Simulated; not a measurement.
# CuEuO2CeRh2Rb, r2SCAN: a self-consistent calculation at fixed positions

Program: an electronic-structure code (development build), plane waves with its own PAW datasets. The cell is a stack of two films. It was generated, and needn't be a real material.

## Input

Lengths are in Å, energies in eV and positions fractional. Keys for the starting density, mixing and convergence are left out.

```yaml
crystal:
  lattice:
    - [3.672375, -0.093388, -0.061818]
    - [1.75531, 3.363388, 0.047888]
    - [-0.221652, 0.326239, 13.995645]
  atoms:
    - { symbol: Cu, position: [0.696212, 0.681801, 0.309683], spin: 1.0 }
    - { symbol: Eu, position: [0.381254, 0.356392, 0.125808], spin: 7.0 }
    - { symbol: O, position: [0.031178, 4.2e-05, 0.065675] }
    - { symbol: O, position: [0.713427, 0.67108, 0.194398] }
    - { symbol: Ce, position: [0.466481, 0.233227, 0.600157], spin: 1.0 }
    - { symbol: Rh, position: [0.154909, 0.882347, 0.718259], spin: 1.0 }
    - { symbol: Rh, position: [0.79387, 0.584625, 0.483755], spin: 1.0 }
    - { symbol: Rb, position: [0.826749, 0.570311, 0.887905] }
kpoints:
  mp_grid: { grid: [6, 5, 2], shift: [0.0, 0.0, 0.0] }
magnetization:
  spin_polarized: true
scf:
  occupations: { method: fermi_dirac, width: 0.0521 }
hamiltonian:
  pseudopotentials: { kind: paw }
  xc: r2scan
basis:
  ecutwfc: 500
```

## Result

- Free energy: -39248.5380 eV per cell, -4906.0672 eV per atom (its zero depends on the PAW datasets)
- Energy extrapolated to zero smearing: -39248.5200 eV per cell
- Valence electrons: 103
- k-points at the start of the run: 32
- Spin: collinear
- Total spin moment of the cell: about 6.0 μB

Electrons near each atom are the smooth valence density's integral over a sphere (radii in Å: Cu 1.40, Eu 1.40, O 0.95, Ce 1.40, Rh 1.40, Rb 1.40). The spheres may overlap, only waves up to 11 Å⁻¹ are summed, and the values aren't ionic charges. The spin moments are the program's own, from other spheres that don't overlap.

| Atom | Electrons | Spin moment, μB |
|---|---|---|
| Cu 1 | 19.29 | -0.06 |
| Eu 2 | 14.76 | 6.04 |
| O 3 | 5.65 | -0.11 |
| O 4 | 5.86 | -0.09 |
| Ce 5 | 9.60 | 0.00 |
| Rh 6 | 16.30 | 0.00 |
| Rh 7 | 16.26 | -0.01 |
| Rb 8 | 7.50 | 0.00 |

Long-wave Fourier components of the smooth valence density, as its integral over the cell times exp(-iG·r), in electrons:

| h k l | d, Å | Re | Im |
|---|---|---|---|
| 0 0 1 | 13.979 | -10.4 | -10.2 |
| 0 0 2 | 6.990 | -8.68 | -15.5 |
| 0 0 3 | 4.660 | -3.12 | -7.46 |
| 0 0 4 | 3.495 | 0.89 | -3.76 |
| 0 1 0 | 3.404 | -15.4 | 20.4 |
| 0 1 1 | 3.342 | 11.8 | 6.80 |
| 1 0 0 | 3.296 | -2.19 | 15.5 |
| 0 1 -1 | 3.274 | 0.35 | -28.5 |
| 1 0 -1 | 3.244 | -18.7 | -27.9 |
| 1 0 1 | 3.173 | 22.2 | -0.90 |
| 1 1 0 | 3.166 | -12.5 | -12.7 |
| 0 1 2 | 3.116 | -26.8 | -25.0 |
| 1 1 -1 | 3.092 | 15.7 | -8.83 |
| 1 1 1 | 3.084 | 5.71 | 31.1 |

This state isn't known to be the ground state. An open f shell has many self-consistent states, and a run often ends in a higher one.
